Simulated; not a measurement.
# SrNiBr5, PBE: a self-consistent calculation at fixed positions

Program: an electronic-structure code (development build), plane waves with its own PAW datasets. The cell is a crystal's, with a point defect. It was generated, and needn't be a real material.

## Input

Lengths are in Å, energies in eV and positions fractional. Keys for the starting density, mixing and convergence are left out.

```yaml
crystal:
  lattice:
    - [4.529459, 2.712971, 2.949141]
    - [-4.563938, 2.709163, 3.007613]
    - [-0.020538, -5.448315, 3.002474]
  atoms:
    - { symbol: Sr, position: [0.538956, 0.464056, 0.451101] }
    - { symbol: Ni, position: [0.024531, 0.030897, 0.010237] }
    - { symbol: Br, position: [0.298689, 0.948952, 0.306119] }
    - { symbol: Br, position: [0.25956, 0.237179, 0.886512] }
    - { symbol: Br, position: [0.919646, 0.296475, 0.276275] }
    - { symbol: Br, position: [0.712037, 0.087311, 0.704124] }
    - { symbol: Br, position: [0.076428, 0.693574, 0.706721] }
kpoints:
  mp_grid: { grid: [3, 3, 3], shift: [0.0, 0.0, 0.5] }
magnetization:
  spin_polarized: false
scf:
  occupations: { method: gaussian, width: 0.1388 }
  lower_state_search: "off"
hamiltonian:
  pseudopotentials: { kind: paw }
  xc: pbe
basis:
  ecutwfc: 420
```

## Result

- Free energy: -23304.9096 eV per cell, -3329.2728 eV per atom (its zero depends on the PAW datasets)
- Energy extrapolated to zero smearing: -23304.8708 eV per cell
- Valence electrons: 63
- k-points at the start of the run: 14
- Spin: not polarised

Electrons near each atom are the smooth valence density's integral over a sphere (radii in Å: Sr 1.40, Ni 1.38, Br 1.40). The spheres may overlap, only waves up to 11 Å⁻¹ are summed, and the values aren't ionic charges.

| Atom | Electrons |
|---|---|
| Sr 1 | 7.91 |
| Ni 2 | 17.71 |
| Br 3 | 6.06 |
| Br 4 | 6.25 |
| Br 5 | 6.11 |
| Br 6 | 6.03 |
| Br 7 | 5.99 |

Long-wave Fourier components of the smooth valence density, as its integral over the cell times exp(-iG·r), in electrons:

| h k l | d, Å | Re | Im |
|---|---|---|---|
| 0 0 1 | 6.050 | 7.45 | 0.32 |
| 0 1 0 | 5.966 | 15.8 | -11.9 |
| 1 0 0 | 5.904 | 15.5 | -6.10 |
| 1 0 -1 | 4.670 | 21.2 | -8.29 |
| 0 1 -1 | 4.666 | 22.3 | -6.20 |
| 1 -1 0 | 4.546 | 12.7 | -3.47 |
| 0 1 1 | 3.925 | 16.2 | -4.50 |
| 1 1 0 | 3.917 | 18.5 | -5.42 |
| 1 0 1 | 3.888 | 18.2 | -5.58 |
| 1 1 -1 | 3.705 | 19.8 | -0.65 |
| 1 -1 -1 | 3.651 | 16.1 | 3.66 |
| 1 -1 1 | 3.619 | 14.5 | 2.69 |
| 0 0 2 | 3.025 | 7.92 | 3.55 |
| 1 1 1 | 2.986 | -5.32 | -8.23 |

This state isn't known to be the ground state.
